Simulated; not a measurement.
# LuBi2O4Br, a composed functional: a self-consistent calculation at fixed positions

Program: an electronic-structure code (development build), plane waves with its own PAW datasets. The cell is strained, with displaced atoms. It was generated, and needn't be a real material.

## Input

Lengths are in Å, energies in eV and positions fractional. Keys for the starting density, mixing and convergence are left out.

```yaml
crystal:
  lattice:
    - [3.778076, 0.013936, 0.019572]
    - [0.013936, 3.766552, -0.003021]
    - [0.046474, -0.007173, 8.955891]
  atoms:
    - { symbol: Lu, position: [0.010198, 0.001256, 0.997457] }
    - { symbol: Bi, position: [0.502325, 0.504843, 0.726715] }
    - { symbol: Bi, position: [0.528792, 0.51629, 0.264874] }
    - { symbol: O, position: [0.512843, 0.999272, 0.854112] }
    - { symbol: O, position: [0.979068, 0.513887, 0.85197] }
    - { symbol: O, position: [0.522835, 0.009065, 0.142666] }
    - { symbol: O, position: [0.970777, 0.5013, 0.139517] }
    - { symbol: Br, position: [0.996481, 0.010261, 0.500795] }
kpoints:
  mp_grid: { grid: [5, 5, 2], shift: [0.5, 0.0, 0.5] }
magnetization:
  spin_polarized: false
scf:
  occupations: { method: fermi_dirac }
  lower_state_search: "off"
hamiltonian:
  pseudopotentials: { kind: paw }
  xc:
    exchange: { pbe: { weight: 1.0, kappa: 1.099, mu: 0.1863 } }
    correlation: lyp
basis:
  ecutwfc: 420
```

## Result

- Free energy: -44375.7680 eV per cell, -5546.9710 eV per atom (its zero depends on the PAW datasets)
- Energy extrapolated to zero smearing: -44375.7680 eV per cell
- Valence electrons: 86
- k-points at the start of the run: 25
- Spin: not polarised

Electrons near each atom are the smooth valence density's integral over a sphere (radii in Å: Lu 1.40, Bi 1.40, O 0.95, Br 1.40). The spheres may overlap, only waves up to 11 Å⁻¹ are summed, and the values aren't ionic charges.

| Atom | Electrons |
|---|---|
| Lu 1 | 23.14 |
| Bi 2 | 12.85 |
| Bi 3 | 12.95 |
| O 4 | 5.77 |
| O 5 | 5.77 |
| O 6 | 5.78 |
| O 7 | 5.81 |
| Br 8 | 6.13 |

Long-wave Fourier components of the smooth valence density, as its integral over the cell times exp(-iG·r), in electrons:

| h k l | d, Å | Re | Im |
|---|---|---|---|
| 0 0 1 | 8.956 | 28.4 | 0.60 |
| 0 0 2 | 4.478 | -0.56 | -0.66 |
| 1 0 0 | 3.778 | 4.26 | 3.42 |
| 0 1 0 | 3.767 | 4.27 | 1.07 |
| 1 0 1 | 3.494 | 19.1 | 0.57 |
| 0 1 -1 | 3.474 | 17.1 | -0.17 |
| 0 1 1 | 3.470 | 17.3 | 0.33 |
| 1 0 -1 | 3.468 | 15.3 | -0.12 |
| 0 0 3 | 2.985 | 3.40 | 0.40 |
| 1 0 2 | 2.902 | 34.6 | -1.71 |
| 0 1 -2 | 2.885 | 34.7 | -2.72 |
| 0 1 2 | 2.880 | 33.3 | 0.04 |
| 1 0 -2 | 2.873 | 33.6 | -4.15 |
| 1 1 0 | 2.677 | 15.2 | -3.22 |

This state isn't known to be the ground state.
